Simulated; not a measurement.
# CH4, a composed functional: a self-consistent calculation at fixed positions

Program: an electronic-structure code (development build), plane waves with its own PAW datasets. The system is an isolated atom, molecule or cluster in a periodic box.

## Input

Lengths are in Å, energies in eV and positions fractional. Keys for the starting density, mixing and convergence are left out.

```yaml
crystal:
  lattice:
    - [13.379319, 0.0, 0.0]
    - [0.0, 13.15369, 0.0]
    - [0.0, 0.0, 13.261596]
  atoms:
    - { symbol: C, position: [0.511742312, 0.479505874, 0.501298873] }
    - { symbol: H, position: [0.542877689, 0.445556497, 0.441931128] }
    - { symbol: H, position: [0.51426311, 0.554443503, 0.498230506] }
    - { symbol: H, position: [0.438042622, 0.454311671, 0.515947769] }
    - { symbol: H, position: [0.561957378, 0.462629397, 0.558068872] }
kpoints:
  mp_grid: { grid: [1, 1, 1], shift: [0, 0, 0] }
magnetization:
  spin_polarized: false
scf:
  occupations: { method: fixed }
hamiltonian:
  pseudopotentials: { kind: paw }
  xc:
    exchange: pbe
    correlation: pbe
    exx: [{ coeff: 0.354, omega: 0.598 }, { coeff: 0.121 }]
basis:
  ecutwfc: 420
```

## Result

- Free energy: -315.3410 eV per cell, -63.0682 eV per atom (its zero depends on the PAW datasets)
- Valence electrons: 8
- k-points at the start of the run: 1
- Spin: not polarised

Electrons near each atom are the smooth valence density's integral over a sphere (radii in Å: C 1.06, H 0.66). The spheres may overlap, only waves up to 11 Å⁻¹ are summed, and the values aren't ionic charges.

| Atom | Electrons |
|---|---|
| C 1 | 4.94 |
| H 2 | 1.00 |
| H 3 | 1.02 |
| H 4 | 0.91 |
| H 5 | 0.95 |

Long-wave Fourier components of the smooth valence density, as its integral over the cell times exp(-iG·r), in electrons:

| h k l | d, Å | Re | Im |
|---|---|---|---|
| 1 0 0 | 13.379 | -7.63 | 0.63 |
| 0 0 1 | 13.262 | -7.68 | 0.12 |
| 0 1 0 | 13.154 | -7.60 | -1.00 |
| 1 0 1 | 9.419 | 7.32 | -0.67 |
| 1 0 -1 | 9.419 | 7.33 | -0.48 |
| 1 1 0 | 9.380 | 7.32 | 0.34 |
| 1 -1 0 | 9.380 | 7.17 | -1.53 |
| 0 1 1 | 9.339 | 7.30 | 0.83 |
| 0 1 -1 | 9.339 | 7.29 | 1.07 |
| 1 1 1 | 7.658 | -7.02 | -0.24 |
| 1 1 -1 | 7.658 | -7.03 | -0.42 |
| 1 -1 1 | 7.658 | -6.88 | 1.54 |
| 1 -1 -1 | 7.658 | -6.91 | 1.33 |
| 2 0 0 | 6.690 | 6.61 | -1.15 |

This state isn't known to be the ground state.
